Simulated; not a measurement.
# Be4B4Ca2, PBE: a self-consistent calculation at fixed positions

Program: an electronic-structure code (development build), plane waves with its own PAW datasets. The cell is a crystal's, with a point defect. It was generated, and needn't be a real material.

## Input

Lengths are in Å, energies in eV and positions fractional. Keys for the starting density, mixing and convergence are left out.

```yaml
crystal:
  lattice:
    - [3.592584, -0.096593, -0.080052]
    - [-0.096593, 3.541131, 0.064982]
    - [-0.197542, 0.160354, 8.789798]
  atoms:
    - { symbol: Be, position: [0.276351, 0.215529, 0.379998] }
    - { symbol: B, position: [0.762065, 0.784799, 0.623308] }
    - { symbol: Ca, position: [0.267749, 0.240606, 0.780752] }
    - { symbol: Ca, position: [0.790921, 0.720429, 0.26411] }
    - { symbol: B, position: [0.249166, 0.302811, 0.114789] }
    - { symbol: Be, position: [0.726445, 0.748518, 0.891927] }
    - { symbol: B, position: [0.780214, 0.25399, 0.997623] }
    - { symbol: B, position: [0.288315, 0.7467, 0.018046] }
    - { symbol: Be, position: [0.737667, 0.263651, 0.512983] }
    - { symbol: Be, position: [0.240409, 0.714507, 0.493521] }
kpoints:
  mp_grid: { grid: [5, 5, 2], shift: [0.5, 0.5, 0.5] }
magnetization:
  spin_polarized: false
scf:
  occupations: { method: gaussian, width: 0.1671 }
  lower_state_search: "off"
hamiltonian:
  pseudopotentials: { kind: paw }
  xc: pbe
basis:
  ecutwfc: 420
```

## Result

- Free energy: -4624.8535 eV per cell, -462.4853 eV per atom (its zero depends on the PAW datasets)
- Energy extrapolated to zero smearing: -4624.8205 eV per cell
- Valence electrons: 40
- k-points at the start of the run: 25
- Spin: not polarised

Electrons near each atom are the smooth valence density's integral over a sphere (radii in Å: Be 1.31, B 1.15, Ca 1.40). The spheres may overlap, only waves up to 11 Å⁻¹ are summed, and the values aren't ionic charges.

| Atom | Electrons |
|---|---|
| Be 1 | 2.19 |
| B 2 | 2.62 |
| Ca 3 | 8.75 |
| Ca 4 | 8.76 |
| B 5 | 2.78 |
| Be 6 | 2.35 |
| B 7 | 2.67 |
| B 8 | 2.73 |
| Be 9 | 2.28 |
| Be 10 | 2.21 |

Long-wave Fourier components of the smooth valence density, as its integral over the cell times exp(-iG·r), in electrons:

| h k l | d, Å | Re | Im |
|---|---|---|---|
| 0 0 1 | 8.779 | 3.04 | -0.30 |
| 0 0 2 | 4.390 | -7.06 | 1.82 |
| 1 0 0 | 3.586 | 0.66 | -0.12 |
| 0 1 0 | 3.536 | -1.19 | -0.05 |
| 1 0 -1 | 3.371 | -8.85 | -0.77 |
| 0 1 1 | 3.320 | 8.85 | -0.78 |
| 1 0 1 | 3.271 | 7.90 | -4.91 |
| 0 1 -1 | 3.241 | -9.63 | -4.71 |
| 0 0 3 | 2.926 | -0.02 | 0.46 |
| 1 0 -2 | 2.838 | -1.85 | 0.09 |
| 0 1 2 | 2.802 | 1.74 | -0.09 |
| 1 0 2 | 2.720 | 0.06 | -0.34 |
| 0 1 -2 | 2.708 | -0.85 | -0.42 |
| 1 -1 0 | 2.587 | 9.15 | -2.00 |

This state isn't known to be the ground state.
